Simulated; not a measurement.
# Ta8C4, a composed functional: a self-consistent calculation at fixed positions

Program: an electronic-structure code (development build), plane waves with its own PAW datasets. The cell is strained, with displaced atoms. It was generated, and needn't be a real material.

## Input

Lengths are in Å, energies in eV and positions fractional. Keys for the starting density, mixing and convergence are left out.

```yaml
crystal:
  lattice:
    - [6.258097, -0.015262, -0.009042]
    - [-3.142266, 5.672819, -0.068142]
    - [-0.0072, -0.066812, 4.854626]
  atoms:
    - { symbol: Ta, position: [0.171696, 0.336824, 0.253151] }
    - { symbol: Ta, position: [0.150299, 0.833541, 0.260698] }
    - { symbol: Ta, position: [0.662282, 0.339972, 0.269186] }
    - { symbol: Ta, position: [0.675774, 0.844456, 0.236783] }
    - { symbol: Ta, position: [0.341079, 0.162753, 0.736724] }
    - { symbol: Ta, position: [0.323092, 0.698647, 0.7393] }
    - { symbol: Ta, position: [0.829075, 0.159252, 0.725429] }
    - { symbol: Ta, position: [0.841512, 0.64837, 0.752501] }
    - { symbol: C, position: [0.013824, 0.018638, 0.997105] }
    - { symbol: C, position: [0.963262, 0.480811, 0.970406] }
    - { symbol: C, position: [0.49425, 0.99753, 0.015041] }
    - { symbol: C, position: [0.488672, 0.494574, 0.987042] }
kpoints:
  mp_grid: { grid: [4, 3, 4], shift: [0.5, 0.5, 0.0] }
magnetization:
  spin_polarized: false
scf:
  occupations: { method: fermi_dirac, width: 0.0532 }
  lower_state_search: "off"
hamiltonian:
  pseudopotentials: { kind: paw }
  xc: { exchange: slater, correlation: none }
basis:
  ecutwfc: 420
```

## Result

- Free energy: -76752.6129 eV per cell, -6396.0511 eV per atom (its zero depends on the PAW datasets)
- Energy extrapolated to zero smearing: -76752.5971 eV per cell
- Valence electrons: 120
- k-points at the start of the run: 24
- Spin: not polarised

Electrons near each atom are the smooth valence density's integral over a sphere (radii in Å: Ta 1.40, C 1.06). The spheres may overlap, only waves up to 11 Å⁻¹ are summed, and the values aren't ionic charges.

| Atom | Electrons |
|---|---|
| Ta 1 | 11.31 |
| Ta 2 | 11.35 |
| Ta 3 | 11.35 |
| Ta 4 | 11.36 |
| Ta 5 | 11.40 |
| Ta 6 | 11.34 |
| Ta 7 | 11.35 |
| Ta 8 | 11.59 |
| C 9 | 4.02 |
| C 10 | 4.11 |
| C 11 | 4.04 |
| C 12 | 3.92 |

Long-wave Fourier components of the smooth valence density, as its integral over the cell times exp(-iG·r), in electrons:

| h k l | d, Å | Re | Im |
|---|---|---|---|
| 0 1 0 | 5.664 | 1.62 | -0.35 |
| 1 -1 0 | 5.489 | -2.64 | -3.72 |
| 1 0 0 | 5.466 | 1.17 | 0.49 |
| 0 0 1 | 4.853 | 8.68 | 0.59 |
| 0 1 -1 | 3.735 | 0.32 | 1.49 |
| 1 0 -1 | 3.658 | -0.66 | 0.35 |
| 1 -1 1 | 3.655 | 3.34 | -3.78 |
| 0 1 1 | 3.638 | -0.66 | 1.61 |
| 1 -1 -1 | 3.618 | 0.07 | 5.06 |
| 1 0 1 | 3.602 | 0.26 | 0.67 |
| 1 -2 0 | 3.240 | -0.59 | 5.96 |
| 1 1 0 | 3.226 | 0.02 | -0.13 |
| 2 -1 0 | 3.129 | -0.22 | -0.34 |
| 0 2 0 | 2.832 | -13.9 | 1.63 |

This state isn't known to be the ground state.
